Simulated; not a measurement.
# K2Li2S2O8, PBE: a self-consistent calculation at fixed positions

Program: an electronic-structure code (development build), plane waves with its own PAW datasets. The cell is a slab in vacuum. It was generated, and needn't be a real material.

## Input

Lengths are in Å, energies in eV and positions fractional. Keys for the starting density, mixing and convergence are left out.

```yaml
crystal:
  lattice:
    - [5.37576, 0.0, 0.0]
    - [2.714032, -4.638696, 0.0]
    - [0.0, 0.0, 24.15807495]
  atoms:
    - { symbol: K, position: [0.998953, 0.996356, 0.35204863] }
    - { symbol: K, position: [0.993733, 0.999967, 0.53484517] }
    - { symbol: Li, position: [0.323065, 0.332674, 0.4669629] }
    - { symbol: Li, position: [0.652883, 0.666349, 0.64795137] }
    - { symbol: S, position: [0.325381, 0.330763, 0.61125493] }
    - { symbol: S, position: [0.644711, 0.675886, 0.42657026] }
    - { symbol: O, position: [0.335102, 0.325658, 0.55175668] }
    - { symbol: O, position: [0.647222, 0.684428, 0.36703555] }
    - { symbol: O, position: [0.067071, 0.359222, 0.63125784] }
    - { symbol: O, position: [0.421796, 0.938294, 0.44757986] }
    - { symbol: O, position: [0.355809, 0.574004, 0.63072992] }
    - { symbol: O, position: [0.926968, 0.64761, 0.44678402] }
    - { symbol: O, position: [0.580984, 0.051141, 0.62991586] }
    - { symbol: O, position: [0.636356, 0.430254, 0.44524387] }
kpoints:
  mp_grid: { grid: [4, 4, 1], shift: [0.0, 0.0, 0.0] }
magnetization:
  spin_polarized: false
scf:
  occupations: { method: fermi_dirac }
hamiltonian:
  pseudopotentials: { kind: paw }
  xc: pbe
basis:
  ecutwfc: 420
efield:
  axis: 3
  dipole_correction: true
```

## Result

- Free energy: -9832.9402 eV per cell, -702.3529 eV per atom (its zero depends on the PAW datasets)
- Energy extrapolated to zero smearing: -9832.9215 eV per cell
- Valence electrons: 84
- k-points at the start of the run: 10
- Spin: not polarised

Electrons near each atom are the smooth valence density's integral over a sphere (radii in Å: K 1.40, Li 1.40, S 1.32, O 0.95). The spheres may overlap, only waves up to 11 Å⁻¹ are summed, and the values aren't ionic charges.

| Atom | Electrons |
|---|---|
| K 1 | 7.77 |
| K 2 | 7.79 |
| Li 3 | 3.20 |
| Li 4 | 3.09 |
| S 5 | 10.71 |
| S 6 | 10.91 |
| O 7 | 6.02 |
| O 8 | 6.00 |
| O 9 | 6.05 |
| O 10 | 6.07 |
| O 11 | 5.95 |
| O 12 | 5.90 |
| O 13 | 5.91 |
| O 14 | 6.04 |

Long-wave Fourier components of the smooth valence density, as its integral over the cell times exp(-iG·r), in electrons:

| h k l | d, Å | Re | Im |
|---|---|---|---|
| 0 0 1 | 24.158 | -67.3 | 2.57 |
| 0 0 2 | 12.079 | 28.3 | -2.51 |
| 0 0 3 | 8.053 | 8.87 | -1.62 |
| 0 0 4 | 6.040 | -24.7 | 8.72 |
| 0 0 5 | 4.832 | 17.0 | -15.2 |
| 1 1 0 | 4.663 | -5.09 | -0.08 |
| 1 0 0 | 4.640 | -5.56 | -0.47 |
| 0 1 0 | 4.639 | -3.31 | 1.03 |
| 1 1 1 | 4.578 | -6.15 | -5.95 |
| 1 1 -1 | 4.578 | 15.2 | 4.89 |
| 1 0 1 | 4.557 | 15.3 | -3.37 |
| 1 0 -1 | 4.557 | -5.74 | 5.15 |
| 0 1 1 | 4.556 | 14.0 | -5.37 |
| 0 1 -1 | 4.556 | -7.97 | 5.08 |

This state isn't known to be the ground state.
